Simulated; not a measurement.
# Cs3GaF6, r2SCAN: a self-consistent calculation at fixed positions

Program: an electronic-structure code (development build), plane waves with its own PAW datasets. The cell is strained, with displaced atoms. It was generated, and needn't be a real material.

## Input

Lengths are in Å, energies in eV and positions fractional. Keys for the starting density, mixing and convergence are left out.

```yaml
crystal:
  lattice:
    - [0.040535, 4.801331, 4.81864]
    - [4.862476, -0.000249, 4.859424]
    - [4.861558, 4.841198, 0.000668]
  atoms:
    - { symbol: Cs, position: [0.748915, 0.754927, 0.739909] }
    - { symbol: Cs, position: [0.259872, 0.257527, 0.261494] }
    - { symbol: Cs, position: [0.010377, 0.991675, 0.016809] }
    - { symbol: Ga, position: [0.528247, 0.492308, 0.480378] }
    - { symbol: F, position: [0.30748, 0.666387, 0.714061] }
    - { symbol: F, position: [0.709323, 0.290582, 0.722431] }
    - { symbol: F, position: [0.695874, 0.302549, 0.292979] }
    - { symbol: F, position: [0.3086, 0.711846, 0.283838] }
    - { symbol: F, position: [0.693724, 0.687501, 0.337758] }
    - { symbol: F, position: [0.308262, 0.308404, 0.703818] }
kpoints:
  mp_grid: { grid: [3, 3, 3], shift: [0.5, 0.0, 0.5] }
magnetization:
  spin_polarized: false
scf:
  occupations: { method: fermi_dirac, width: 0.0264 }
  lower_state_search: "off"
hamiltonian:
  pseudopotentials: { kind: paw }
  xc: r2scan
basis:
  ecutwfc: 500
```

## Result

- Free energy: -25718.8309 eV per cell, -2571.8831 eV per atom (its zero depends on the PAW datasets)
- Energy extrapolated to zero smearing: -25718.8309 eV per cell
- Valence electrons: 82
- k-points at the start of the run: 14
- Spin: not polarised

Electrons near each atom are the smooth valence density's integral over a sphere (radii in Å: Cs 1.40, Ga 1.40, F 0.96). The spheres may overlap, only waves up to 11 Å⁻¹ are summed, and the values aren't ionic charges.

| Atom | Electrons |
|---|---|
| Cs 1 | 6.67 |
| Cs 2 | 6.66 |
| Cs 3 | 6.71 |
| Ga 4 | 13.10 |
| F 5 | 6.72 |
| F 6 | 6.71 |
| F 7 | 6.76 |
| F 8 | 6.73 |
| F 9 | 6.78 |
| F 10 | 6.72 |

Long-wave Fourier components of the smooth valence density, as its integral over the cell times exp(-iG·r), in electrons:

| h k l | d, Å | Re | Im |
|---|---|---|---|
| 0 1 0 | 5.598 | -18.7 | -0.78 |
| 1 1 1 | 5.597 | -15.4 | -0.20 |
| 0 0 1 | 5.596 | -16.9 | -1.04 |
| 1 0 0 | 5.535 | -18.5 | 1.77 |
| 0 1 1 | 4.841 | 20.9 | -0.69 |
| 1 1 0 | 4.838 | 21.5 | -0.43 |
| 1 0 1 | 4.821 | 19.6 | -2.52 |
| 1 2 1 | 3.437 | 15.0 | -2.17 |
| 1 1 2 | 3.430 | 11.3 | -2.61 |
| 0 1 -1 | 3.429 | 13.4 | -0.27 |
| 1 0 -1 | 3.408 | 13.9 | -4.37 |
| 1 -1 0 | 3.402 | 13.8 | -1.27 |
| 2 1 1 | 3.401 | 13.1 | 0.12 |
| 1 2 2 | 2.929 | -2.84 | 0.41 |

This state isn't known to be the ground state.
